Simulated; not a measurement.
# Sr2CaTeO6, revPBE: a self-consistent calculation at fixed positions

Program: an electronic-structure code (development build), plane waves with its own PAW datasets. The cell is a known structure type with other elements put in, then strained and with its atoms displaced. It was generated, and needn't be a real material.

## Input

Lengths are in Å, energies in eV and positions fractional. Keys for the starting density, mixing and convergence are left out.

```yaml
crystal:
  lattice:
    - [-0.068384, 4.015397, 4.198112]
    - [3.924565, -0.062923, 4.192652]
    - [3.881475, 3.966847, -0.019834]
  atoms:
    - { symbol: Sr, position: [0.247606, 0.24497, 0.251648] }
    - { symbol: Sr, position: [0.757849, 0.752398, 0.737595] }
    - { symbol: Ca, position: [0.987857, 0.001645, 0.000756] }
    - { symbol: Te, position: [0.508528, 0.494604, 0.500704] }
    - { symbol: O, position: [0.73514, 0.282648, 0.264326] }
    - { symbol: O, position: [0.279538, 0.731659, 0.241897] }
    - { symbol: O, position: [0.269138, 0.744713, 0.731208] }
    - { symbol: O, position: [0.712181, 0.267611, 0.739273] }
    - { symbol: O, position: [0.269618, 0.292533, 0.724061] }
    - { symbol: O, position: [0.726954, 0.723268, 0.267588] }
kpoints:
  mp_grid: { grid: [4, 4, 4], shift: [0.5, 0.0, 0.0] }
magnetization:
  spin_polarized: false
scf:
  occupations: { method: fermi_dirac, width: 0.0681 }
  lower_state_search: "off"
hamiltonian:
  pseudopotentials: { kind: paw }
  xc: revpbe
basis:
  ecutwfc: 420
```

## Result

- Free energy: -19322.9061 eV per cell, -1932.2906 eV per atom (its zero depends on the PAW datasets)
- Energy extrapolated to zero smearing: -19322.9061 eV per cell
- Valence electrons: 82
- k-points at the start of the run: 32
- Spin: not polarised

Electrons near each atom are the smooth valence density's integral over a sphere (radii in Å: Sr 1.40, Ca 1.40, Te 1.40, O 0.95). The spheres may overlap, only waves up to 11 Å⁻¹ are summed, and the values aren't ionic charges.

| Atom | Electrons |
|---|---|
| Sr 1 | 7.99 |
| Sr 2 | 7.99 |
| Ca 3 | 9.05 |
| Te 4 | 16.30 |
| O 5 | 5.91 |
| O 6 | 5.76 |
| O 7 | 5.81 |
| O 8 | 5.90 |
| O 9 | 5.81 |
| O 10 | 5.81 |

Long-wave Fourier components of the smooth valence density, as its integral over the cell times exp(-iG·r), in electrons:

| h k l | d, Å | Re | Im |
|---|---|---|---|
| 1 0 0 | 4.726 | -9.08 | 1.09 |
| 0 1 0 | 4.718 | -9.15 | -0.20 |
| 0 0 1 | 4.646 | -7.83 | -0.09 |
| 1 1 1 | 4.617 | -9.43 | 0.75 |
| 1 1 0 | 4.205 | 17.1 | -0.01 |
| 1 0 1 | 4.021 | 16.6 | -0.84 |
| 0 1 1 | 3.936 | 16.4 | 0.84 |
| 0 1 -1 | 2.912 | 15.0 | 0.33 |
| 2 1 1 | 2.901 | 15.3 | -1.69 |
| 1 0 -1 | 2.883 | 14.5 | -0.33 |
| 1 2 1 | 2.865 | 15.3 | 3.44 |
| 1 -1 0 | 2.853 | 14.6 | -0.81 |
| 1 1 2 | 2.774 | 13.9 | 0.01 |
| 2 1 0 | 2.518 | -3.09 | 1.20 |

This state isn't known to be the ground state.
